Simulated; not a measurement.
# Nb4O5FK, r2SCAN: a self-consistent calculation at fixed positions

Program: an electronic-structure code (development build), plane waves with its own PAW datasets. The cell is strained, with displaced atoms. It was generated, and needn't be a real material.

## Input

Lengths are in Å, energies in eV and positions fractional. Keys for the starting density, mixing and convergence are left out.

```yaml
crystal:
  lattice:
    - [4.163639, 0.065842, 0.069862]
    - [0.065842, 4.253159, -0.01666]
    - [0.14085, -0.033589, 8.718881]
  atoms:
    - { symbol: Nb, position: [0.503845, 0.008408, 0.988743] }
    - { symbol: Nb, position: [0.992422, 0.479774, 0.992408] }
    - { symbol: O, position: [0.988544, 0.007144, 0.000852] }
    - { symbol: Nb, position: [0.513819, 0.49193, 0.235558] }
    - { symbol: Nb, position: [0.49009, 0.489162, 0.761635] }
    - { symbol: F, position: [0.485252, 0.503882, 0.497728] }
    - { symbol: O, position: [0.99013, 0.502203, 0.247665] }
    - { symbol: O, position: [0.497784, 0.005347, 0.258639] }
    - { symbol: O, position: [0.001685, 0.507182, 0.750658] }
    - { symbol: O, position: [0.489283, 0.011143, 0.749406] }
    - { symbol: K, position: [0.013995, 0.003296, 0.501119] }
kpoints:
  mp_grid: { grid: [4, 4, 2], shift: [0.5, 0.5, 0.0] }
magnetization:
  spin_polarized: false
scf:
  occupations: { method: gaussian, width: 0.0114 }
  lower_state_search: "off"
hamiltonian:
  pseudopotentials: { kind: paw }
  xc: r2scan
basis:
  ecutwfc: 500
```

## Result

- Free energy: -23460.9948 eV per cell, -2132.8177 eV per atom (its zero depends on the PAW datasets)
- Energy extrapolated to zero smearing: -23460.9948 eV per cell
- Valence electrons: 98
- k-points at the start of the run: 16
- Spin: not polarised

Electrons near each atom are the smooth valence density's integral over a sphere (radii in Å: Nb 1.40, O 0.95, F 0.96, K 1.40). The spheres may overlap, only waves up to 11 Å⁻¹ are summed, and the values aren't ionic charges.

| Atom | Electrons |
|---|---|
| Nb 1 | 11.62 |
| Nb 2 | 11.64 |
| O 3 | 5.84 |
| Nb 4 | 11.41 |
| Nb 5 | 11.50 |
| F 6 | 6.73 |
| O 7 | 5.73 |
| O 8 | 5.68 |
| O 9 | 5.76 |
| O 10 | 5.75 |
| K 11 | 7.82 |

Long-wave Fourier components of the smooth valence density, as the integral over the cell of the density times exp(-iG·r), in electrons:

| h k l | d, Å | Re | Im |
|---|---|---|---|
| 0 0 1 | 8.715 | 16.2 | 1.34 |
| 0 0 2 | 4.357 | -2.53 | 2.38 |
| 0 1 0 | 4.252 | -12.7 | -3.21 |
| 1 0 0 | 4.160 | -12.6 | -0.05 |
| 0 1 -1 | 3.834 | 2.62 | -2.11 |
| 0 1 1 | 3.808 | 3.14 | -1.68 |
| 1 0 1 | 3.804 | 5.50 | 1.96 |
| 1 0 -1 | 3.707 | 1.79 | 2.25 |
| 1 0 2 | 3.060 | 17.3 | -1.15 |
| 0 1 -2 | 3.056 | 17.0 | -1.22 |
| 0 1 2 | 3.030 | 17.1 | 0.35 |
| 1 1 0 | 3.022 | -2.81 | 0.09 |
| 1 0 -2 | 2.961 | 16.3 | 0.79 |
| 1 -1 0 | 2.928 | -2.78 | -1.13 |

This state isn't known to be the ground state.
